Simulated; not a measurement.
# Sr3P2O8, a composed functional: a self-consistent calculation at fixed positions

Program: an electronic-structure code (development build), plane waves with its own PAW datasets. The cell is a slab in vacuum. It was generated, and needn't be a real material.

## Input

Lengths are in Å, energies in eV and positions fractional. Keys for the starting density, mixing and convergence are left out.

```yaml
crystal:
  lattice:
    - [5.290662, 0.0, 0.0]
    - [-2.647291, 6.675128, 0.0]
    - [0.0, 0.0, 20.73226275]
  atoms:
    - { symbol: Sr, position: [0.019056, 0.985586, 0.40998902] }
    - { symbol: Sr, position: [0.182901, 0.234536, 0.59001098] }
    - { symbol: Sr, position: [0.338956, 0.561015, 0.4624326] }
    - { symbol: P, position: [0.890787, 0.665226, 0.53525659] }
    - { symbol: P, position: [0.627741, 0.139528, 0.49968649] }
    - { symbol: O, position: [0.004357, 0.917733, 0.56028312] }
    - { symbol: O, position: [0.484255, 0.913932, 0.4782577] }
    - { symbol: O, position: [0.586523, 0.56364, 0.56867193] }
    - { symbol: O, position: [0.066642, 0.566812, 0.56645197] }
    - { symbol: O, position: [0.881521, 0.658602, 0.46870011] }
    - { symbol: O, position: [0.897522, 0.218925, 0.47846058] }
    - { symbol: O, position: [0.634398, 0.162721, 0.58120694] }
    - { symbol: O, position: [0.445309, 0.237014, 0.47841934] }
kpoints:
  mp_grid: { grid: [4, 3, 1], shift: [0.0, 0.0, 0.0] }
magnetization:
  spin_polarized: false
scf:
  occupations: { method: fermi_dirac }
  lower_state_search: "off"
hamiltonian:
  pseudopotentials: { kind: paw }
  xc:
    exchange: { pbe: { weight: 1.0, kappa: 1.069, mu: 0.2677 } }
    correlation: { pbe: { weight: 1.0, beta: 0.0511 } }
efield:
  axis: 3
  dipole_correction: true
basis:
  ecutwfc: 420
```

## Result

- Free energy: -16876.1105 eV per cell, -1298.1623 eV per atom (its zero depends on the PAW datasets)
- Energy extrapolated to zero smearing: -16876.0214 eV per cell
- Valence electrons: 88
- k-points at the start of the run: 7
- Spin: not polarised

Electrons near each atom are the smooth valence density's integral over a sphere (radii in Å: Sr 1.40, P 1.39, O 0.95). The spheres may overlap, only waves up to 11 Å⁻¹ are summed, and the values aren't ionic charges.

| Atom | Electrons |
|---|---|
| Sr 1 | 7.98 |
| Sr 2 | 8.08 |
| Sr 3 | 8.08 |
| P 4 | 9.50 |
| P 5 | 10.24 |
| O 6 | 5.68 |
| O 7 | 5.85 |
| O 8 | 5.74 |
| O 9 | 5.89 |
| O 10 | 6.11 |
| O 11 | 6.09 |
| O 12 | 5.69 |
| O 13 | 6.01 |

Long-wave Fourier components of the smooth valence density, as its integral over the cell times exp(-iG·r), in electrons:

| h k l | d, Å | Re | Im |
|---|---|---|---|
| 0 0 1 | 20.732 | -81.0 | 5.43 |
| 0 0 2 | 10.366 | 62.4 | -9.15 |
| 0 0 3 | 6.911 | -38.3 | 9.46 |
| 0 1 0 | 6.675 | 2.68 | -4.83 |
| 0 1 1 | 6.354 | 1.94 | 0.12 |
| 0 1 -1 | 6.354 | -5.46 | 7.69 |
| 0 1 2 | 5.612 | -6.09 | 4.51 |
| 0 1 -2 | 5.612 | 5.19 | -7.65 |
| 0 0 4 | 5.183 | 15.0 | -5.68 |
| 1 -1 0 | 4.919 | 6.08 | -3.71 |
| 1 0 0 | 4.918 | 6.04 | 0.37 |
| 0 1 3 | 4.801 | 7.59 | -7.17 |
| 0 1 -3 | 4.801 | -2.28 | 5.15 |
| 1 -1 1 | 4.786 | -2.97 | 2.89 |

This state isn't known to be the ground state.
